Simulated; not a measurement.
# S2CuSc, PBE: a self-consistent calculation at fixed positions

Program: an electronic-structure code (development build), plane waves with its own PAW datasets. The cell matches entry 1527295 of the Crystallography Open Database, at 0.991 times its volume per atom.

## Input

Lengths are in Å, energies in eV and positions fractional. Keys for the starting density, mixing and convergence are left out.

```yaml
crystal:
  lattice:
    - [3.7220963, 0.0, 0.0]
    - [-1.86104815, 3.22342732, 0.0]
    - [0.0, 0.0, 6.0796998]
  atoms:
    - { symbol: S, position: [0.3333, 0.6667, 0.776] }
    - { symbol: S, position: [0.6667, 0.3333, 0.2542] }
    - { symbol: Cu, position: [0.3333, 0.6667, 0.4126], spin: 1, spin_axis: [1.0, 0.0, 0.0] }
    - { symbol: Sc, position: [0.0, 0.0, 0.0] }
kpoints:
  mp_grid: { grid: [6, 6, 3], shift: [0.0, 0.0, 0.5] }
magnetization:
  noncollinear: true
  spin_orbit: false
  spin_spiral: { q: [0.5, 0.0, 0.0] }
scf:
  occupations: { method: methfessel_paxton, width: 0.0813 }
hamiltonian:
  pseudopotentials: { kind: paw }
  xc: pbe
basis:
  ecutwfc: 420
```

## Result

- Free energy: -10570.2732 eV per cell, -2642.5683 eV per atom (its zero depends on the PAW datasets)
- Energy extrapolated to zero smearing: -10570.2732 eV per cell
- Valence electrons: 42
- k-points at the start of the run: 56
- Spin: spinor wavefunctions, with every site's spin moment under 0.01 μB

Electrons near each atom are the smooth valence density's integral over a sphere (radii in Å: S 1.32, Cu 1.40, Sc 1.40). The spheres may overlap, only waves up to 11 Å⁻¹ are summed, and the values aren't ionic charges.

| Atom | Electrons |
|---|---|
| S 1 | 5.51 |
| S 2 | 5.52 |
| Cu 3 | 18.75 |
| Sc 4 | 9.60 |

Long-wave Fourier components of the smooth valence density, as its integral over the cell times exp(-iG·r), in electrons:

| h k l | d, Å | Re | Im |
|---|---|---|---|
| 0 0 1 | 6.080 | -5.11 | -9.18 |
| 1 -1 0 | 3.223 | -3.85 | 13.0 |
| 0 1 0 | 3.223 | -3.84 | 13.0 |
| 1 0 0 | 3.223 | -3.84 | -13.0 |
| 0 0 2 | 3.040 | 7.77 | 14.1 |
| 1 -1 1 | 2.848 | 14.2 | -6.36 |
| 1 -1 -1 | 2.848 | 9.59 | -13.8 |
| 1 0 1 | 2.848 | 9.58 | 13.8 |
| 1 0 -1 | 2.848 | 14.1 | 6.37 |
| 0 1 1 | 2.848 | 14.1 | -6.37 |
| 0 1 -1 | 2.848 | 9.58 | -13.8 |
| 1 -1 2 | 2.212 | -6.80 | -0.80 |
| 1 -1 -2 | 2.212 | 12.9 | 10.6 |
| 1 0 2 | 2.212 | 12.9 | -10.6 |

This state isn't known to be the ground state.
